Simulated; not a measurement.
# H6Rb2Be2, a composed functional: a self-consistent calculation at fixed positions

Program: an electronic-structure code (development build), plane waves with its own PAW datasets. The cell is a known structure type with other elements put in, then strained and with its atoms displaced. It was generated, and needn't be a real material.

## Input

Lengths are in Å, energies in eV and positions fractional. Keys for the starting density, mixing and convergence are left out.

```yaml
crystal:
  lattice:
    - [5.106058, -0.059206, -0.046544]
    - [-0.068952, 5.909569, -0.056556]
    - [-2.492854, -0.042985, 7.265904]
  atoms:
    - { symbol: H, position: [0.903088, 0.209833, 0.644453] }
    - { symbol: H, position: [0.103457, 0.751695, 0.354187] }
    - { symbol: Rb, position: [0.150685, 0.750388, 0.767559] }
    - { symbol: Rb, position: [0.864016, 0.222953, 0.221305] }
    - { symbol: H, position: [0.679661, 0.464843, 0.818739] }
    - { symbol: H, position: [0.284236, 0.968772, 0.190024] }
    - { symbol: H, position: [0.309433, 0.546576, 0.178651] }
    - { symbol: H, position: [0.710526, 0.039674, 0.841713] }
    - { symbol: Be, position: [0.762613, 0.284789, 0.745066] }
    - { symbol: Be, position: [0.254253, 0.725045, 0.241852] }
kpoints:
  mp_grid: { grid: [4, 3, 3], shift: [0.5, 0.0, 0.5] }
magnetization:
  spin_polarized: false
scf:
  occupations: { method: cold, width: 0.043 }
  lower_state_search: "off"
hamiltonian:
  pseudopotentials: { kind: paw }
  xc: { exchange: r2scan, correlation: pbe }
basis:
  ecutwfc: 500
```

## Result

- Free energy: -6838.9788 eV per cell, -683.8979 eV per atom (its zero depends on the PAW datasets)
- Energy extrapolated to zero smearing: -6838.9788 eV per cell
- Valence electrons: 28
- k-points at the start of the run: 18
- Spin: not polarised

Electrons near each atom are the smooth valence density's integral over a sphere (radii in Å: H 0.66, Rb 1.40, Be 1.31). The spheres may overlap, only waves up to 11 Å⁻¹ are summed, and the values aren't ionic charges.

| Atom | Electrons |
|---|---|
| H 1 | 0.74 |
| H 2 | 0.73 |
| Rb 3 | 7.45 |
| Rb 4 | 7.46 |
| H 5 | 0.72 |
| H 6 | 0.67 |
| H 7 | 0.77 |
| H 8 | 0.63 |
| Be 9 | 2.19 |
| Be 10 | 2.39 |

Long-wave Fourier components of the smooth valence density, as its integral over the cell times exp(-iG·r), in electrons:

| h k l | d, Å | Re | Im |
|---|---|---|---|
| 0 0 1 | 7.242 | 2.85 | -0.05 |
| 0 1 0 | 5.907 | 1.06 | 0.20 |
| 1 0 -1 | 4.817 | -3.59 | 0.74 |
| 1 0 0 | 4.813 | 8.32 | -0.45 |
| 0 1 -1 | 4.622 | 7.75 | 0.61 |
| 0 1 1 | 4.534 | -7.31 | -1.35 |
| 1 -1 0 | 3.784 | -11.0 | 1.17 |
| 1 -1 -1 | 3.761 | -7.05 | 1.14 |
| 1 1 -1 | 3.705 | 5.62 | 0.08 |
| 1 1 0 | 3.681 | 12.7 | 0.34 |
| 0 0 2 | 3.621 | -14.2 | -0.63 |
| 1 0 -2 | 3.510 | -6.15 | 1.35 |
| 1 0 1 | 3.506 | 1.56 | 0.02 |
| 0 1 -2 | 3.115 | 2.97 | -0.13 |

This state isn't known to be the ground state.
